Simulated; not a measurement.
# Fe3O9La3, a composed functional: a self-consistent calculation at fixed positions

Program: an electronic-structure code (development build), plane waves with its own PAW datasets. The cell is a slab in vacuum. It was generated, and needn't be a real material.

## Input

Lengths are in Å, energies in eV and positions fractional. Keys for the starting density, mixing and convergence are left out.

```yaml
crystal:
  lattice:
    - [3.814853, 0.0, 0.0]
    - [-0.045006, 4.007009, 0.0]
    - [0.0, 0.0, 24.221001]
  atoms:
    - { symbol: Fe, position: [0.525663, 0.467652, 0.131252], spin: 4.0 }
    - { symbol: Fe, position: [0.561194, 0.519022, 0.293902], spin: -4.0 }
    - { symbol: Fe, position: [0.528438, 0.578151, 0.467828], spin: 4.0 }
    - { symbol: O, position: [0.015167, 0.480052, 0.128606] }
    - { symbol: O, position: [0.985578, 0.549324, 0.303409] }
    - { symbol: O, position: [0.993819, 0.520794, 0.464623] }
    - { symbol: O, position: [0.477562, 0.999409, 0.12191] }
    - { symbol: O, position: [0.485052, 0.098983, 0.291126] }
    - { symbol: O, position: [0.529897, 0.064792, 0.468664] }
    - { symbol: O, position: [0.477179, 0.528307, 0.032782] }
    - { symbol: O, position: [0.527433, 0.526853, 0.214764] }
    - { symbol: O, position: [0.496265, 0.543763, 0.382635] }
    - { symbol: La, position: [0.941395, 0.02027, 0.039274] }
    - { symbol: La, position: [0.991102, 0.055373, 0.219725] }
    - { symbol: La, position: [0.022924, 0.053058, 0.382466] }
kpoints:
  mp_grid: { grid: [5, 5, 1], shift: [0.0, 0.5, 0.0] }
magnetization:
  spin_polarized: true
scf:
  occupations: { method: methfessel_paxton, width: 0.0259 }
hamiltonian:
  pseudopotentials: { kind: paw }
  xc: { exchange: pbe, correlation: pbe }
basis:
  ecutwfc: 420
```

## Result

- Free energy: -37305.9543 eV per cell, -2487.0636 eV per atom (its zero depends on the PAW datasets)
- Energy extrapolated to zero smearing: -37305.9545 eV per cell
- Valence electrons: 135
- k-points at the start of the run: 13
- Spin: collinear
- Total spin moment of the cell: about 4.7 μB

Electrons near each atom are the smooth valence density's integral over a sphere (radii in Å: Fe 1.40, O 0.95, La 1.40). The spheres may overlap, only waves up to 11 Å⁻¹ are summed, and the values aren't ionic charges. The spin moments are the program's own, from other spheres that don't overlap.

| Atom | Electrons | Spin moment, μB |
|---|---|---|
| Fe 1 | 16.19 | 2.96 |
| Fe 2 | 17.41 | -2.26 |
| Fe 3 | 15.98 | 3.05 |
| O 4 | 5.67 | 0.14 |
| O 5 | 5.79 | -0.14 |
| O 6 | 5.63 | 0.21 |
| O 7 | 5.62 | 0.14 |
| O 8 | 5.75 | -0.08 |
| O 9 | 5.56 | 0.20 |
| O 10 | 5.51 | 0.04 |
| O 11 | 5.68 | 0.01 |
| O 12 | 5.61 | 0.08 |
| La 13 | 8.04 | -0.03 |
| La 14 | 8.11 | 0.00 |
| La 15 | 8.04 | 0.00 |

Long-wave Fourier components of the smooth valence density, as its integral over the cell times exp(-iG·r), in electrons:

| h k l | d, Å | Re | Im |
|---|---|---|---|
| 0 0 1 | 24.221 | -8.67 | -84.1 |
| 0 0 2 | 12.111 | 1.98 | 0.73 |
| 0 0 3 | 8.074 | -9.83 | -24.9 |
| 0 0 4 | 6.055 | 6.89 | -0.59 |
| 0 0 5 | 4.844 | -25.5 | -16.8 |
| 0 0 6 | 4.037 | 9.37 | 35.3 |
| 0 1 0 | 4.007 | -36.1 | -0.01 |
| 0 1 1 | 3.953 | 4.05 | 17.0 |
| 0 1 -1 | 3.953 | 9.66 | -29.9 |
| 1 0 0 | 3.815 | -35.3 | 10.5 |
| 0 1 2 | 3.804 | -3.46 | 5.55 |
| 0 1 -2 | 3.804 | 6.97 | 5.75 |
| 1 0 1 | 3.768 | 12.4 | 19.6 |
| 1 0 -1 | 3.768 | -1.05 | -23.6 |

This state isn't known to be the ground state.
